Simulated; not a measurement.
# Sn4Cu4Ho3, r2SCAN: a self-consistent calculation at fixed positions

Program: an electronic-structure code (development build), plane waves with its own PAW datasets. The cell is a known structure type with other elements put in, at an estimated volume. It was generated, and needn't be a real material.

## Input

Lengths are in Å, energies in eV and positions fractional. Keys for the starting density, mixing and convergence are left out.

```yaml
crystal:
  lattice:
    - [0.0, 0.0, 4.338542]
    - [0.0, -6.891814, 0.0]
    - [7.205557, 3.445907, -2.169271]
  atoms:
    - { symbol: Sn, position: [0.5, 0.804, 0.0] }
    - { symbol: Sn, position: [0.5, 0.196, 0.0] }
    - { symbol: Cu, position: [0.3316, 0.1416, 0.6632] }
    - { symbol: Cu, position: [0.6684, 0.8584, 0.3368] }
    - { symbol: Cu, position: [0.3316, 0.5216, 0.6632] }
    - { symbol: Cu, position: [0.6684, 0.4784, 0.3368] }
    - { symbol: Ho, position: [0.1293, 0.1293, 0.2586] }
    - { symbol: Ho, position: [0.8707, 0.8707, 0.7414] }
    - { symbol: Ho, position: [0.0, 0.5, 0.0] }
    - { symbol: Sn, position: [0.211, 0.711, 0.422] }
    - { symbol: Sn, position: [0.789, 0.289, 0.578] }
kpoints:
  mp_grid: { grid: [4, 3, 3], shift: [0.0, 0.0, 0.0] }
magnetization:
  spin_polarized: false
scf:
  occupations: { method: fermi_dirac }
hamiltonian:
  pseudopotentials: { kind: paw }
  xc: r2scan
basis:
  ecutwfc: 500
```

## Result

- Free energy: -84668.5023 eV per cell, -7697.1366 eV per atom (its zero depends on the PAW datasets)
- Energy extrapolated to zero smearing: -84667.9047 eV per cell
- Valence electrons: 195
- k-points at the start of the run: 19 (the crystal's symmetry wasn't imposed)
- Spin: not polarised

Electrons near each atom are the smooth valence density's integral over a sphere (radii in Å: Sn 1.40, Cu 1.40, Ho 1.40). The spheres may overlap, only waves up to 11 Å⁻¹ are summed, and the values aren't ionic charges.

| Atom | Electrons |
|---|---|
| Sn 1 | 12.63 |
| Sn 2 | 12.63 |
| Cu 3 | 18.68 |
| Cu 4 | 18.68 |
| Cu 5 | 18.67 |
| Cu 6 | 18.67 |
| Ho 7 | 18.93 |
| Ho 8 | 18.93 |
| Ho 9 | 18.94 |
| Sn 10 | 12.53 |
| Sn 11 | 12.53 |

Long-wave Fourier components of the smooth valence density, as its integral over the cell times exp(-iG·r), in electrons:

| h k l | d, Å | Re | Im |
|---|---|---|---|
| 0 0 1 | 7.206 | -17.4 | 0.00 |
| 0 1 0 | 6.217 | -3.66 | 0.00 |
| 0 1 -1 | 6.217 | -3.66 | 0.00 |
| 1 0 0 | 4.154 | -9.29 | 0.00 |
| 1 0 -1 | 4.154 | -9.28 | 0.00 |
| 0 1 1 | 3.941 | 3.91 | 0.00 |
| 0 1 -2 | 3.941 | 3.91 | 0.00 |
| 1 1 -1 | 3.672 | 13.0 | 0.00 |
| 1 -1 0 | 3.672 | 13.0 | 0.00 |
| 0 0 2 | 3.603 | -14.6 | 0.00 |
| 0 2 -1 | 3.446 | 3.17 | 0.00 |
| 1 1 0 | 3.271 | -17.7 | 0.00 |
| 1 -1 1 | 3.271 | -17.7 | 0.00 |
| 1 1 -2 | 3.271 | -17.7 | 0.00 |

This state isn't known to be the ground state.
